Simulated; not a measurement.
# In2Co3S2, r2SCAN: a self-consistent calculation at fixed positions

Program: an electronic-structure code (development build), plane waves with its own PAW datasets. The cell matches entry 7221270 of the Crystallography Open Database, at 1.002 times its volume per atom.

## Input

Lengths are in Å, energies in eV and positions fractional. Keys for the starting density, mixing and convergence are left out.

```yaml
crystal:
  lattice:
    - [5.49725475, 0.0, 0.0]
    - [2.92204844, 4.6563392, 0.0]
    - [2.92204844, 1.61605139, 4.36690044]
  atoms:
    - { symbol: In, position: [0.0, 0.0, 0.0] }
    - { symbol: Co, position: [0.5, 0.0, 0.0] }
    - { symbol: Co, position: [0.0, 0.5, 0.0] }
    - { symbol: Co, position: [0.0, 0.0, 0.5] }
    - { symbol: S, position: [0.279, 0.279, 0.279] }
    - { symbol: S, position: [0.721, 0.721, 0.721] }
    - { symbol: In, position: [0.5, 0.5, 0.5] }
kpoints:
  mp_grid: { grid: [4, 4, 4], shift: [0.0, 0.0, 0.0] }
magnetization:
  spin_polarized: true
scf:
  occupations: { method: gaussian, width: 0.0867 }
hamiltonian:
  pseudopotentials: { kind: paw }
  xc: r2scan
basis:
  ecutwfc: 500
```

## Result

- Free energy: -28432.2412 eV per cell, -4061.7487 eV per atom (its zero depends on the PAW datasets)
- Energy extrapolated to zero smearing: -28432.2373 eV per cell
- Valence electrons: 89
- k-points at the start of the run: 13
- Spin: collinear
- Total spin moment of the cell: about 3.0 μB

Electrons near each atom are the smooth valence density's integral over a sphere (radii in Å: In 1.40, Co 1.39, S 1.32). The spheres may overlap, only waves up to 11 Å⁻¹ are summed, and the values aren't ionic charges. The spin moments are the program's own, from other spheres that don't overlap.

| Atom | Electrons | Spin moment, μB |
|---|---|---|
| In 1 | 11.45 | -0.04 |
| Co 2 | 17.11 | 1.16 |
| Co 3 | 17.11 | 1.16 |
| Co 4 | 17.11 | 1.16 |
| S 5 | 5.63 | -0.04 |
| S 6 | 5.63 | -0.04 |
| In 7 | 11.59 | -0.06 |

Long-wave Fourier components of the smooth valence density, as its integral over the cell times exp(-iG·r), in electrons:

| h k l | d, Å | Re | Im |
|---|---|---|---|
| 1 1 1 | 4.559 | -40.0 | 0.00 |
| 0 1 0 | 4.367 | 13.1 | 0.00 |
| 1 0 0 | 4.367 | 13.1 | 0.00 |
| 0 0 1 | 4.367 | 13.1 | 0.00 |
| 0 1 1 | 3.821 | -2.65 | 0.00 |
| 1 0 1 | 3.821 | -2.65 | 0.00 |
| 1 1 0 | 3.821 | -2.65 | 0.00 |
| 1 1 2 | 2.746 | 5.17 | 0.00 |
| 1 2 1 | 2.746 | 5.17 | 0.00 |
| 2 1 1 | 2.746 | 5.17 | 0.00 |
| 0 1 -1 | 2.660 | 5.74 | 0.00 |
| 1 0 -1 | 2.660 | 5.74 | 0.00 |
| 1 -1 0 | 2.660 | 5.74 | 0.00 |
| 2 1 2 | 2.352 | 8.36 | 0.00 |

This state isn't known to be the ground state.
